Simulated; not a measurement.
# GeBaAg2Se3, PBE: a self-consistent calculation at fixed positions

Program: an electronic-structure code (development build), plane waves with its own PAW datasets. The cell is a crystal's, with a point defect. It was generated, and needn't be a real material.

## Input

Lengths are in Å, energies in eV and positions fractional. Keys for the starting density, mixing and convergence are left out.

```yaml
crystal:
  lattice:
    - [-3.422276, 3.60006, 4.062506]
    - [3.576838, -3.522902, 4.126786]
    - [3.384167, 3.485869, -3.994604]
  atoms:
    - { symbol: Ge, position: [0.511756, 0.492373, 0.016099] }
    - { symbol: Ba, position: [0.933589, 0.99461, 0.983755] }
    - { symbol: Ag, position: [0.744081, 0.170917, 0.50195] }
    - { symbol: Ag, position: [0.290691, 0.78515, 0.459739] }
    - { symbol: Se, position: [0.872364, 0.885722, 0.413139] }
    - { symbol: Se, position: [0.216635, 0.530022, 0.02259] }
    - { symbol: Se, position: [0.591724, 0.150409, 0.012901] }
kpoints:
  mp_grid: { grid: [4, 4, 4], shift: [0.0, 0.0, 0.0] }
magnetization:
  spin_polarized: false
scf:
  occupations: { method: fermi_dirac }
  lower_state_search: "off"
hamiltonian:
  pseudopotentials: { kind: paw }
  xc: pbe
total_charge: -2
basis:
  ecutwfc: 420
```

## Result

- Free energy: -41813.8567 eV per cell, -5973.4081 eV per atom (its zero depends on the PAW datasets)
- Energy extrapolated to zero smearing: -41813.8077 eV per cell
- Valence electrons: 112
- k-points at the start of the run: 36
- Spin: not polarised

Electrons near each atom are the smooth valence density's integral over a sphere (radii in Å: Ge 1.40, Ba 1.40, Ag 1.40, Se 1.40). The spheres may overlap, only waves up to 11 Å⁻¹ are summed, and the values aren't ionic charges.

| Atom | Electrons |
|---|---|
| Ge 1 | 13.67 |
| Ba 2 | 7.57 |
| Ag 3 | 18.40 |
| Ag 4 | 18.17 |
| Se 5 | 15.59 |
| Se 6 | 15.71 |
| Se 7 | 15.29 |

Long-wave Fourier components of the smooth valence density, as its integral over the cell times exp(-iG·r), in electrons:

| h k l | d, Å | Re | Im |
|---|---|---|---|
| 1 0 0 | 5.408 | -9.95 | 8.33 |
| 0 1 0 | 5.403 | 11.1 | 1.67 |
| 0 1 -1 | 5.306 | -39.6 | -14.9 |
| 1 0 -1 | 5.204 | -17.9 | -10.1 |
| 1 -1 0 | 4.992 | -17.3 | 17.6 |
| 0 0 1 | 4.936 | 1.84 | -14.4 |
| 1 1 -1 | 4.092 | -18.9 | 19.5 |
| 1 -1 1 | 3.542 | 16.1 | -2.24 |
| 1 -1 -1 | 3.478 | 12.9 | 1.36 |
| 1 1 0 | 3.215 | 36.6 | 36.3 |
| 0 2 -1 | 3.186 | 32.0 | -18.1 |
| 2 0 -1 | 3.144 | 25.2 | -31.7 |
| 1 1 -2 | 3.090 | 35.5 | 24.7 |
| 1 0 1 | 2.968 | -16.4 | -11.5 |

This state isn't known to be the ground state.
